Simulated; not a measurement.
# PdRb2Cl6, PBE: a self-consistent calculation at fixed positions

Program: an electronic-structure code (development build), plane waves with its own PAW datasets. The cell is a known structure type with other elements put in, then strained and with its atoms displaced. It was generated, and needn't be a real material.

## Input

Lengths are in Å, energies in eV and positions fractional. Keys for the starting density, mixing and convergence are left out.

```yaml
crystal:
  lattice:
    - [0.01744, 4.946259, 4.973132]
    - [4.862587, 0.030458, 4.960114]
    - [4.841413, 4.912067, 0.051632]
  atoms:
    - { symbol: Pd, position: [0.982357, 0.983243, 0.009357] }
    - { symbol: Rb, position: [0.266507, 0.222266, 0.276741] }
    - { symbol: Rb, position: [0.784247, 0.736489, 0.76623] }
    - { symbol: Cl, position: [0.755164, 0.272668, 0.220835] }
    - { symbol: Cl, position: [0.311357, 0.731912, 0.199318] }
    - { symbol: Cl, position: [0.237558, 0.765251, 0.721107] }
    - { symbol: Cl, position: [0.726444, 0.306901, 0.707457] }
    - { symbol: Cl, position: [0.220683, 0.271291, 0.779578] }
    - { symbol: Cl, position: [0.773789, 0.714061, 0.285196] }
kpoints:
  mp_grid: { grid: [3, 3, 3], shift: [0.0, 0.5, 0.5] }
magnetization:
  spin_polarized: false
scf:
  occupations: { method: gaussian, width: 0.1845 }
  lower_state_search: "off"
hamiltonian:
  pseudopotentials: { kind: paw }
  xc: pbe
basis:
  ecutwfc: 420
```

## Result

- Free energy: -19993.3116 eV per cell, -2221.4791 eV per atom (its zero depends on the PAW datasets)
- Energy extrapolated to zero smearing: -19993.2971 eV per cell
- Valence electrons: 78
- k-points at the start of the run: 14
- Spin: not polarised

Electrons near each atom are the smooth valence density's integral over a sphere (radii in Å: Pd 1.40, Rb 1.40, Cl 1.28). The spheres may overlap, only waves up to 11 Å⁻¹ are summed, and the values aren't ionic charges.

| Atom | Electrons |
|---|---|
| Pd 1 | 16.98 |
| Rb 2 | 7.46 |
| Rb 3 | 7.47 |
| Cl 4 | 6.13 |
| Cl 5 | 6.09 |
| Cl 6 | 6.14 |
| Cl 7 | 6.07 |
| Cl 8 | 6.10 |
| Cl 9 | 6.16 |

Long-wave Fourier components of the smooth valence density, as the integral over the cell of the density times exp(-iG·r), in electrons:

| h k l | d, Å | Re | Im |
|---|---|---|---|
| 1 1 1 | 5.694 | 13.6 | 2.45 |
| 1 0 0 | 5.668 | 15.8 | 1.96 |
| 0 1 0 | 5.648 | 11.1 | 1.93 |
| 0 0 1 | 5.616 | 15.2 | -0.64 |
| 1 1 0 | 4.940 | 12.2 | -0.72 |
| 1 0 1 | 4.914 | 13.2 | 2.92 |
| 0 1 1 | 4.843 | 12.0 | 0.18 |
| 2 1 1 | 3.507 | 13.5 | 2.76 |
| 1 2 1 | 3.472 | 13.5 | 3.48 |
| 0 1 -1 | 3.461 | 14.3 | 3.49 |
| 1 -1 0 | 3.451 | 14.2 | -4.14 |
| 1 1 2 | 3.448 | 13.9 | -9.43 |
| 1 0 -1 | 3.445 | 13.2 | -1.71 |
| 2 2 1 | 2.989 | 10.8 | 4.00 |

This state isn't known to be the ground state.
